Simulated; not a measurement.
# Co2O2, a composed functional: a self-consistent calculation at fixed positions

Program: an electronic-structure code (development build), plane waves with its own PAW datasets. The cell is a known structure type with other elements put in, at an estimated volume. It was generated, and needn't be a real material.

## Input

Lengths are in Å, energies in eV and positions fractional. Keys for the starting density, mixing and convergence are left out.

```yaml
crystal:
  lattice:
    - [2.269958, 1.678738, 0.0]
    - [2.269958, -1.678738, 0.0]
    - [0.775297, 0.0, -4.914728]
  atoms:
    - { symbol: Co, position: [0.5, 0.0, 0.0], spin: 3.0 }
    - { symbol: Co, position: [0.0, 0.5, 0.5], spin: -3.0 }
    - { symbol: O, position: [0.4521, 0.5479, 0.75] }
    - { symbol: O, position: [0.5479, 0.4521, 0.25] }
kpoints:
  mp_grid: { grid: [7, 7, 4], shift: [0, 0, 0] }
magnetization:
  spin_polarized: true
scf:
  occupations: { method: fermi_dirac, width: 0.0952 }
hamiltonian:
  pseudopotentials: { kind: paw }
  xc:
    exchange: pbe
    correlation: pbe
    exx: { coeff: 0.258, omega: 0.128 }
basis:
  ecutwfc: 420
```

## Result

- Free energy: -11382.0581 eV per cell, -2845.5145 eV per atom (its zero depends on the PAW datasets)
- Energy extrapolated to zero smearing: -11382.0581 eV per cell
- Valence electrons: 46
- k-points at the start of the run: 99
- Spin: collinear
- Total spin moment of the cell: about 0.0 μB

Electrons near each atom are the smooth valence density's integral over a sphere (radii in Å: Co 1.39, O 0.95). The spheres may overlap, only waves up to 11 Å⁻¹ are summed, and the values aren't ionic charges. The spin moments are the program's own, from other spheres that don't overlap.

| Atom | Electrons | Spin moment, μB |
|---|---|---|
| Co 1 | 17.37 | 2.42 |
| Co 2 | 17.37 | -2.42 |
| O 3 | 5.92 | 0.00 |
| O 4 | 5.92 | 0.00 |

Long-wave Fourier components of the smooth valence density, as its integral over the cell times exp(-iG·r), in electrons:

| h k l | d, Å | Re | Im |
|---|---|---|---|
| 0 1 0 | 2.688 | -7.94 | 0.00 |
| 1 0 0 | 2.688 | -7.94 | 0.00 |
| 0 0 2 | 2.457 | 14.5 | 0.00 |
| 0 1 1 | 2.457 | 20.0 | 0.00 |
| 1 0 1 | 2.457 | -20.0 | 0.00 |
| 0 1 -1 | 2.271 | 23.3 | 0.00 |
| 1 0 -1 | 2.271 | -23.3 | 0.00 |
| 1 1 0 | 2.242 | -13.9 | 0.00 |
| 0 1 2 | 1.904 | 5.44 | 0.00 |
| 1 0 2 | 1.904 | 5.44 | 0.00 |
| 1 1 2 | 1.802 | -22.7 | 0.00 |
| 0 1 -2 | 1.735 | 4.71 | 0.00 |
| 1 0 -2 | 1.735 | 4.71 | 0.00 |
| 1 -1 0 | 1.679 | -12.4 | 0.00 |

This state isn't known to be the ground state.
